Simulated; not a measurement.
# Mg3Gd, a composed functional: a self-consistent calculation at fixed positions

Program: an electronic-structure code (development build), plane waves with its own PAW datasets. The cell is a known structure type with other elements put in, then strained and with its atoms displaced. It was generated, and needn't be a real material.

## Input

Lengths are in Å, energies in eV and positions fractional. Keys for the starting density, mixing and convergence are left out.

```yaml
crystal:
  lattice:
    - [-0.063835, 3.849263, 3.791253]
    - [3.640905, 0.039387, 3.688031]
    - [3.689485, 3.794621, -0.009193]
  atoms:
    - { symbol: Mg, position: [0.261538, 0.264477, 0.222295] }
    - { symbol: Mg, position: [0.766627, 0.757953, 0.730834] }
    - { symbol: Mg, position: [0.516809, 0.471282, 0.498903] }
    - { symbol: Gd, position: [0.964507, 0.047858, 0.029796] }
kpoints:
  mp_grid: { grid: [4, 4, 4], shift: [0.0, 0.0, 0.5] }
magnetization:
  spin_polarized: false
scf:
  occupations: { method: fermi_dirac }
  lower_state_search: "off"
hamiltonian:
  pseudopotentials: { kind: paw }
  xc: { exchange: { rpw86: 0.41, b88: 0.59 }, correlation: pbe }
basis:
  ecutwfc: 420
```

## Result

- Free energy: -15156.0971 eV per cell, -3789.0243 eV per atom (its zero depends on the PAW datasets)
- Energy extrapolated to zero smearing: -15155.6787 eV per cell
- Valence electrons: 48
- k-points at the start of the run: 32
- Spin: not polarised

Electrons near each atom are the smooth valence density's integral over a sphere (radii in Å: Mg 1.40, Gd 1.40). The spheres may overlap, only waves up to 11 Å⁻¹ are summed, and the values aren't ionic charges.

| Atom | Electrons |
|---|---|
| Mg 1 | 8.91 |
| Mg 2 | 8.92 |
| Mg 3 | 8.85 |
| Gd 4 | 15.87 |

Long-wave Fourier components of the smooth valence density, as its integral over the cell times exp(-iG·r), in electrons:

| h k l | d, Å | Re | Im |
|---|---|---|---|
| 1 0 0 | 4.412 | 5.27 | 3.88 |
| 0 0 1 | 4.329 | 5.40 | -2.51 |
| 1 1 1 | 4.311 | 4.38 | -4.20 |
| 0 1 0 | 4.253 | 4.32 | -5.41 |
| 1 0 1 | 3.801 | 4.64 | -1.25 |
| 1 1 0 | 3.742 | 4.70 | 2.09 |
| 0 1 1 | 3.696 | 2.95 | -5.50 |
| 2 1 1 | 2.700 | 29.6 | -1.90 |
| 1 0 -1 | 2.670 | 28.3 | -0.11 |
| 1 -1 0 | 2.655 | 27.9 | 2.58 |
| 1 1 2 | 2.645 | 28.2 | -1.70 |
| 0 1 -1 | 2.634 | 28.8 | -2.77 |
| 1 2 1 | 2.591 | 27.2 | -4.30 |
| 2 0 1 | 2.308 | 1.08 | 3.36 |

This state isn't known to be the ground state.
